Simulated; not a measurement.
# Nd2Cl2O4H4, r2SCAN: a self-consistent calculation at fixed positions

Program: an electronic-structure code (development build), plane waves with its own PAW datasets. The cell is strained, with displaced atoms. It was generated, and needn't be a real material.

## Input

Lengths are in Å, energies in eV and positions fractional. Keys for the starting density, mixing and convergence are left out.

```yaml
crystal:
  lattice:
    - [6.219302, 0.002171, 0.000118]
    - [0.001356, 3.887272, 0.000621]
    - [-2.703802, 5.9e-05, 6.274724]
  atoms:
    - { symbol: Nd, position: [0.308402, 0.260585, 0.1303] }
    - { symbol: Nd, position: [0.696145, 0.760537, 0.875727] }
    - { symbol: Cl, position: [0.240372, 0.750155, 0.44602] }
    - { symbol: Cl, position: [0.76617, 0.221203, 0.570365] }
    - { symbol: O, position: [0.131854, 0.746912, 0.924266] }
    - { symbol: O, position: [0.900713, 0.260674, 0.087902] }
    - { symbol: H, position: [0.120434, 0.756744, 0.794633] }
    - { symbol: H, position: [0.870598, 0.230909, 0.203849] }
    - { symbol: O, position: [0.559172, 0.754858, 0.178534] }
    - { symbol: O, position: [0.420719, 0.232561, 0.829009] }
    - { symbol: H, position: [0.713071, 0.749733, 0.289451] }
    - { symbol: H, position: [0.274907, 0.224361, 0.697319] }
kpoints:
  mp_grid: { grid: [3, 5, 3], shift: [0.5, 0.5, 0.0] }
magnetization:
  spin_polarized: false
scf:
  occupations: { method: fermi_dirac }
  lower_state_search: standard
hamiltonian:
  pseudopotentials: { kind: paw }
  xc: r2scan
basis:
  ecutwfc: 500
```

## Result

- Free energy: -19205.2967 eV per cell, -1600.4414 eV per atom (its zero depends on the PAW datasets)
- Energy extrapolated to zero smearing: -19204.8943 eV per cell
- Valence electrons: 70
- k-points at the start of the run: 23
- Spin: not polarised

Electrons near each atom are the smooth valence density's integral over a sphere (radii in Å: Nd 1.40, Cl 1.28, O 0.95, H 0.66). The spheres may overlap, only waves up to 11 Å⁻¹ are summed, and the values aren't ionic charges.

| Atom | Electrons |
|---|---|
| Nd 1 | 11.42 |
| Nd 2 | 11.36 |
| Cl 3 | 6.25 |
| Cl 4 | 6.25 |
| O 5 | 6.01 |
| O 6 | 5.98 |
| H 7 | 1.38 |
| H 8 | 1.28 |
| O 9 | 5.90 |
| O 10 | 5.86 |
| H 11 | 1.08 |
| H 12 | 0.98 |

Long-wave Fourier components of the smooth valence density, as the integral over the cell of the density times exp(-iG·r), in electrons:

| h k l | d, Å | Re | Im |
|---|---|---|---|
| 0 0 1 | 6.275 | 19.6 | -0.22 |
| 1 0 0 | 5.712 | -7.57 | -1.46 |
| 1 0 -1 | 5.426 | 5.40 | -0.87 |
| 0 1 0 | 3.887 | 1.33 | 0.16 |
| 1 0 1 | 3.578 | -6.89 | -0.50 |
| 1 0 -2 | 3.369 | 8.47 | 0.09 |
| 0 1 1 | 3.305 | -4.23 | 1.54 |
| 0 1 -1 | 3.304 | 2.85 | -1.48 |
| 1 1 0 | 3.215 | -4.32 | 0.31 |
| 1 -1 0 | 3.212 | 2.72 | 2.09 |
| 1 1 -1 | 3.161 | -4.07 | -0.12 |
| 1 -1 -1 | 3.159 | 2.98 | 0.58 |
| 0 0 2 | 3.137 | 2.62 | -0.67 |
| 2 0 -1 | 3.103 | -1.19 | 2.16 |

This state isn't known to be the ground state. Spin polarisation was switched off, and a magnetic state may lie much lower.
